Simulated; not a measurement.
# SrFeO2, a composed functional: a self-consistent calculation at fixed positions

Program: an electronic-structure code (development build), plane waves with its own PAW datasets. The cell is a known structure type with other elements put in, then strained and with its atoms displaced. It was generated, and needn't be a real material.

## Input

Lengths are in Å, energies in eV and positions fractional. Keys for the starting density, mixing and convergence are left out.

```yaml
crystal:
  lattice:
    - [3.928329, -0.032605, -0.013212]
    - [-0.032605, 3.982811, -0.046018]
    - [-0.011391, -0.039673, 3.422561]
  atoms:
    - { symbol: Sr, position: [0.5348, 0.52056, 0.533689] }
    - { symbol: Fe, position: [0.985689, 0.958923, 0.995476], spin: 4.0 }
    - { symbol: O, position: [0.418842, 0.032806, 0.947536] }
    - { symbol: O, position: [0.993883, 0.555169, 0.049688] }
kpoints:
  mp_grid: { grid: [3, 3, 3], shift: [0, 0, 0] }
magnetization:
  spin_polarized: true
scf:
  occupations: { method: fermi_dirac }
hamiltonian:
  pseudopotentials: { kind: paw }
  xc: { preset: r2scan0, exx: 0.068 }
basis:
  ecutwfc: 500
```

## Result

The hybrid ran on the mesh above. Its free energy and density were then corrected to a 5×5×5 mesh, by adding the change that an r2SCAN run showed between the two meshes.

- Free energy: -9179.3653 eV per cell, -2294.8413 eV per atom (its zero depends on the PAW datasets)
- Valence electrons: 38
- k-points at the start of the run: 14
- Spin: collinear
- Total spin moment of the cell: about 4.4 μB

Electrons near each atom are the smooth valence density's integral over a sphere (radii in Å: Sr 1.40, Fe 1.40, O 0.95). The spheres may overlap, only waves up to 11 Å⁻¹ are summed, and the values aren't ionic charges. The spin moments are the program's own, from other spheres that don't overlap.

| Atom | Electrons | Spin moment, μB |
|---|---|---|
| Sr 1 | 8.17 | 0.00 |
| Fe 2 | 16.92 | 2.94 |
| O 3 | 5.81 | 0.19 |
| O 4 | 5.91 | 0.20 |

Long-wave Fourier components of the smooth valence density, as its integral over the cell times exp(-iG·r), in electrons:

| h k l | d, Å | Re | Im |
|---|---|---|---|
| 0 1 0 | 3.982 | 6.53 | 4.82 |
| 1 0 0 | 3.928 | 7.43 | 0.11 |
| 0 0 1 | 3.422 | 16.1 | 1.56 |
| 1 -1 0 | 2.820 | 7.75 | -6.84 |
| 1 1 0 | 2.773 | 5.85 | 2.30 |
| 0 1 -1 | 2.625 | 13.4 | 0.70 |
| 1 0 -1 | 2.589 | 13.9 | 1.31 |
| 1 0 1 | 2.571 | 14.8 | -4.52 |
| 0 1 1 | 2.566 | 14.1 | 4.63 |
| 1 -1 1 | 2.188 | 1.11 | -3.67 |
| 1 1 -1 | 2.177 | -1.02 | 3.32 |
| 1 -1 -1 | 2.164 | 0.31 | -5.56 |
| 1 1 1 | 2.133 | 0.53 | 4.67 |
| 0 2 0 | 1.991 | 14.7 | 0.43 |

This state isn't known to be the ground state. A hybrid can settle in a wrong state on a partly filled d or f shell, so these values are doubtful.
